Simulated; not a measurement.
# Li6Pr2Bi4, PBE: a self-consistent calculation at fixed positions

Program: an electronic-structure code (development build), plane waves with its own PAW datasets. The cell is disordered. It was generated, and needn't be a real material.

## Input

Lengths are in Å, energies in eV and positions fractional. Keys for the starting density, mixing and convergence are left out.

```yaml
crystal:
  lattice:
    - [6.973238, 0.843177, -0.730525]
    - [-0.076324, 6.037583, -0.021014]
    - [0.388164, -0.60864, 7.220797]
  atoms:
    - { symbol: Li, position: [0.022041, 0.503751, 0.794997] }
    - { symbol: Li, position: [0.368682, 0.910147, 0.510782] }
    - { symbol: Li, position: [0.835104, 0.536308, 0.113018] }
    - { symbol: Li, position: [0.728143, 0.160551, 0.898817] }
    - { symbol: Li, position: [0.740714, 0.984659, 0.54499] }
    - { symbol: Li, position: [0.369187, 0.2702, 0.760847] }
    - { symbol: Pr, position: [0.019925, 0.069711, 0.240318] }
    - { symbol: Pr, position: [0.363389, 0.59087, 0.132639] }
    - { symbol: Bi, position: [0.629093, 0.711219, 0.804308] }
    - { symbol: Bi, position: [0.11017, 0.951281, 0.798647] }
    - { symbol: Bi, position: [0.534016, 0.079175, 0.211997] }
    - { symbol: Bi, position: [0.707435, 0.435031, 0.455359] }
kpoints:
  mp_grid: { grid: [3, 3, 3], shift: [0.0, 0.5, 0.0] }
magnetization:
  spin_polarized: false
scf:
  occupations: { method: fermi_dirac }
  lower_state_search: "off"
hamiltonian:
  pseudopotentials: { kind: paw }
  xc: pbe
basis:
  ecutwfc: 420
```

## Result

- Free energy: -64684.1747 eV per cell, -5390.3479 eV per atom (its zero depends on the PAW datasets)
- Energy extrapolated to zero smearing: -64683.5739 eV per cell
- Valence electrons: 104
- k-points at the start of the run: 14
- Spin: not polarised

Electrons near each atom are the smooth valence density's integral over a sphere (radii in Å: Li 1.40, Pr 1.40, Bi 1.40). The spheres may overlap, only waves up to 11 Å⁻¹ are summed, and the values aren't ionic charges.

| Atom | Electrons |
|---|---|
| Li 1 | 2.58 |
| Li 2 | 2.70 |
| Li 3 | 2.68 |
| Li 4 | 2.70 |
| Li 5 | 2.75 |
| Li 6 | 2.55 |
| Pr 7 | 10.42 |
| Pr 8 | 10.43 |
| Bi 9 | 12.95 |
| Bi 10 | 12.90 |
| Bi 11 | 12.98 |
| Bi 12 | 12.96 |

Long-wave Fourier components of the smooth valence density, as its integral over the cell times exp(-iG·r), in electrons:

| h k l | d, Å | Re | Im |
|---|---|---|---|
| 0 0 1 | 7.219 | 6.80 | -4.46 |
| 1 0 0 | 7.012 | -11.7 | 10.3 |
| 0 1 0 | 5.983 | 9.82 | 3.81 |
| 1 0 -1 | 5.164 | -0.04 | -19.8 |
| 1 0 1 | 4.906 | -0.43 | -3.80 |
| 0 1 -1 | 4.805 | 21.5 | 9.03 |
| 1 1 0 | 4.801 | 14.8 | -15.7 |
| 0 1 1 | 4.431 | -11.7 | 6.68 |
| 1 -1 0 | 4.337 | 7.15 | -7.30 |
| 1 1 -1 | 4.198 | -11.0 | 11.0 |
| 1 1 1 | 3.824 | 7.64 | 2.63 |
| 1 -1 1 | 3.764 | 8.38 | 24.3 |
| 1 -1 -1 | 3.673 | 0.13 | -3.35 |
| 0 0 2 | 3.610 | -22.1 | 4.20 |

This state isn't known to be the ground state.
